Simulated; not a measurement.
# HgAg2I4, PBEsol: a self-consistent calculation at fixed positions

Program: an electronic-structure code (development build), plane waves with its own PAW datasets. The cell is a slab in vacuum. It was generated, and needn't be a real material.

## Input

Lengths are in Å, energies in eV and positions fractional. Keys for the starting density, mixing and convergence are left out.

```yaml
crystal:
  lattice:
    - [6.415823, 0.0, 0.0]
    - [0.052885, -6.413053, 0.0]
    - [0.0, 0.0, 22.22434646]
  atoms:
    - { symbol: Hg, position: [0.993872, 0.992219, 0.47532735] }
    - { symbol: Ag, position: [0.995268, 0.504924, 0.61753656] }
    - { symbol: Ag, position: [0.511513, 0.50212, 0.46879358] }
    - { symbol: I, position: [0.280776, 0.230071, 0.55020468] }
    - { symbol: I, position: [0.29056, 0.785346, 0.3935287] }
    - { symbol: I, position: [0.733783, 0.238253, 0.38246344] }
    - { symbol: I, position: [0.75601, 0.761326, 0.54156936] }
kpoints:
  mp_grid: { grid: [3, 3, 1], shift: [0.5, 0.5, 0.0] }
magnetization:
  spin_polarized: false
scf:
  occupations: { method: fermi_dirac, width: 0.0188 }
  lower_state_search: "off"
hamiltonian:
  pseudopotentials: { kind: paw }
  xc: pbesol
efield:
  axis: 3
  dipole_correction: true
basis:
  ecutwfc: 420
```

## Result

- Free energy: -58441.1029 eV per cell, -8348.7290 eV per atom (its zero depends on the PAW datasets)
- Energy extrapolated to zero smearing: -58441.1029 eV per cell
- Valence electrons: 126
- k-points at the start of the run: 5
- Spin: not polarised

Electrons near each atom are the smooth valence density's integral over a sphere (radii in Å: Hg 1.40, Ag 1.40, I 1.40). The spheres may overlap, only waves up to 11 Å⁻¹ are summed, and the values aren't ionic charges.

| Atom | Electrons |
|---|---|
| Hg 1 | 18.52 |
| Ag 2 | 17.84 |
| Ag 3 | 17.94 |
| I 4 | 15.04 |
| I 5 | 15.03 |
| I 6 | 15.01 |
| I 7 | 15.12 |

Long-wave Fourier components of the smooth valence density, as its integral over the cell times exp(-iG·r), in electrons:

| h k l | d, Å | Re | Im |
|---|---|---|---|
| 0 0 1 | 22.224 | -110 | -6.37 |
| 0 0 2 | 11.112 | 69.5 | 9.05 |
| 0 0 3 | 7.408 | -24.5 | -6.86 |
| 1 0 0 | 6.416 | 10.1 | 3.04 |
| 0 1 0 | 6.413 | -9.20 | 1.33 |
| 1 0 1 | 6.164 | -5.33 | 12.2 |
| 1 0 -1 | 6.164 | -8.80 | -16.9 |
| 0 1 1 | 6.162 | 5.38 | -14.8 |
| 0 1 -1 | 6.162 | 6.20 | 10.5 |
| 0 0 4 | 5.556 | -6.10 | 1.70 |
| 1 0 2 | 5.556 | -2.25 | -20.3 |
| 1 0 -2 | 5.556 | 1.86 | 22.1 |
| 0 1 2 | 5.554 | 1.95 | 21.7 |
| 0 1 -2 | 5.554 | 2.86 | -14.0 |

This state isn't known to be the ground state.
